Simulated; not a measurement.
# Ga3Mg3La3, PBE: a self-consistent calculation at fixed positions

Program: an electronic-structure code (development build), plane waves with its own PAW datasets. The cell is a slab in vacuum. It was generated, and needn't be a real material.

## Input

Lengths are in Å, energies in eV and positions fractional. Keys for the starting density, mixing and convergence are left out.

```yaml
crystal:
  lattice:
    - [7.676636, 0.0, 0.0]
    - [-3.855206, 7.9634, 0.0]
    - [0.0, 0.0, 20.41481619]
  atoms:
    - { symbol: Ga, position: [0.332824, 0.654461, 0.41636427] }
    - { symbol: Ga, position: [0.530668, 0.068481, 0.54362396] }
    - { symbol: Ga, position: [0.852771, 0.712693, 0.58363573] }
    - { symbol: Mg, position: [0.162163, 0.848744, 0.47168639] }
    - { symbol: Mg, position: [0.713382, 0.69397, 0.44158939] }
    - { symbol: Mg, position: [0.870413, 0.992455, 0.53731604] }
    - { symbol: La, position: [0.409094, 0.692057, 0.5779996] }
    - { symbol: La, position: [0.36852, 0.311917, 0.47447417] }
    - { symbol: La, position: [0.937574, 0.427898, 0.49056513] }
kpoints:
  mp_grid: { grid: [3, 3, 1], shift: [0.0, 0.0, 0.0] }
magnetization:
  spin_polarized: false
scf:
  occupations: { method: fermi_dirac, width: 0.0698 }
  lower_state_search: "off"
hamiltonian:
  pseudopotentials: { kind: paw }
  xc: pbe
efield:
  axis: 3
  dipole_correction: true
basis:
  ecutwfc: 420
```

## Result

- Free energy: -35866.3953 eV per cell, -3985.1550 eV per atom (its zero depends on the PAW datasets)
- Energy extrapolated to zero smearing: -35866.3006 eV per cell
- Valence electrons: 102
- k-points at the start of the run: 5
- Spin: not polarised

Electrons near each atom are the smooth valence density's integral over a sphere (radii in Å: Ga 1.40, Mg 1.40, La 1.40). The spheres may overlap, only waves up to 11 Å⁻¹ are summed, and the values aren't ionic charges.

| Atom | Electrons |
|---|---|
| Ga 1 | 11.80 |
| Ga 2 | 11.79 |
| Ga 3 | 11.78 |
| Mg 4 | 8.84 |
| Mg 5 | 8.83 |
| Mg 6 | 8.86 |
| La 7 | 8.17 |
| La 8 | 8.15 |
| La 9 | 8.16 |

Long-wave Fourier components of the smooth valence density, as the integral over the cell of the density times exp(-iG·r), in electrons:

| h k l | d, Å | Re | Im |
|---|---|---|---|
| 0 0 1 | 20.415 | -93.9 | 3.16 |
| 0 0 2 | 10.207 | 72.5 | -5.10 |
| 0 1 0 | 7.963 | -2.21 | 29.8 |
| 0 1 1 | 7.419 | 0.26 | -18.3 |
| 0 1 -1 | 7.419 | 1.29 | -32.3 |
| 1 -1 0 | 6.921 | 0.45 | 1.49 |
| 1 0 0 | 6.910 | -6.71 | 1.53 |
| 0 0 3 | 6.805 | -44.4 | 5.23 |
| 1 -1 1 | 6.555 | 3.28 | 0.24 |
| 1 -1 -1 | 6.555 | -3.25 | -1.13 |
| 1 0 1 | 6.545 | -3.51 | 0.36 |
| 1 0 -1 | 6.545 | 14.7 | -3.48 |
| 0 1 2 | 6.279 | 2.97 | 0.51 |
| 0 1 -2 | 6.279 | 2.77 | 26.3 |

This state isn't known to be the ground state.
